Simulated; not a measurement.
# Ag2Tb2, PBE with spin-orbit coupling: a self-consistent calculation at fixed positions

Program: an electronic-structure code (development build), plane waves with its own PAW datasets. The cell is a known structure type with other elements put in, at an estimated volume. It was generated, and needn't be a real material.

## Input

Lengths are in Å, energies in eV and positions fractional. Keys for the starting density, mixing and convergence are left out.

```yaml
crystal:
  lattice:
    - [3.801433, 0.0, 3.801433]
    - [0.0, 3.801433, 0.0]
    - [3.801433, 0.0, -3.801433]
  atoms:
    - { symbol: Ag, position: [0.0, 0.0, 0.0] }
    - { symbol: Ag, position: [0.5, 0.0, 0.5] }
    - { symbol: Tb, position: [0.0, 0.5, 0.5], spin: 6, spin_axis: [0.70711, 0.0, -0.70711] }
    - { symbol: Tb, position: [0.5, 0.5, 0.0], spin: -6, spin_axis: [0.70711, 0.0, -0.70711] }
kpoints:
  mp_grid: { grid: [4, 5, 4], shift: [0.5, 0.5, 0.5] }
magnetization:
  noncollinear: true
  spin_orbit: true
scf:
  occupations: { method: fermi_dirac }
hamiltonian:
  pseudopotentials: { kind: paw_fr }
  xc: pbe
basis:
  ecutwfc: 420
```

## Result

- Free energy: -35096.6859 eV per cell, -8774.1715 eV per atom (its zero depends on the PAW datasets)
- Energy extrapolated to zero smearing: -35096.4493 eV per cell
- Valence electrons: 76
- k-points at the start of the run: 12
- Spin: spinor wavefunctions
- Total spin moment of the cell: about (0.0, 0.0, 0.0) μB

Electrons near each atom are the smooth valence density's integral over a sphere (radii in Å: Ag 1.40, Tb 1.40). The spheres may overlap, only waves up to 11 Å⁻¹ are summed, and the values aren't ionic charges. The spin moments are the program's own, under a smooth weight round each atom that overlaps its neighbours', so an atom can show some of a neighbour's spin and they needn't add up to the total.

| Atom | Electrons | Spin moment (x, y, z), μB |
|---|---|---|
| Ag 1 | 18.03 | 0.00, 0.00, 0.00 |
| Ag 2 | 18.03 | 0.00, 0.00, 0.00 |
| Tb 3 | 16.64 | 3.87, 0.00, -3.87 |
| Tb 4 | 16.64 | -3.87, 0.00, 3.87 |

Long-wave Fourier components of the smooth valence density, as its integral over the cell times exp(-iG·r), in electrons:

| h k l | d, Å | Re | Im |
|---|---|---|---|
| 1 0 1 | 3.801 | 2.34 | 0.00 |
| 0 1 0 | 3.801 | 2.37 | 0.00 |
| 1 0 -1 | 3.801 | 2.34 | 0.00 |
| 0 0 2 | 2.688 | 44.2 | 0.00 |
| 1 1 1 | 2.688 | 44.2 | 0.00 |
| 1 1 -1 | 2.688 | 44.2 | 0.00 |
| 1 -1 1 | 2.688 | 44.2 | 0.00 |
| 1 -1 -1 | 2.688 | 44.2 | 0.00 |
| 2 0 0 | 2.688 | 44.2 | 0.00 |
| 2 1 0 | 2.195 | 1.22 | 0.00 |
| 2 -1 0 | 2.195 | 1.22 | 0.00 |
| 0 1 2 | 2.195 | 1.22 | 0.00 |
| 0 1 -2 | 2.195 | 1.22 | 0.00 |
| 2 0 2 | 1.901 | 29.8 | 0.00 |

This state isn't known to be the ground state. An open f shell has many self-consistent states, and a run often ends in a higher one.
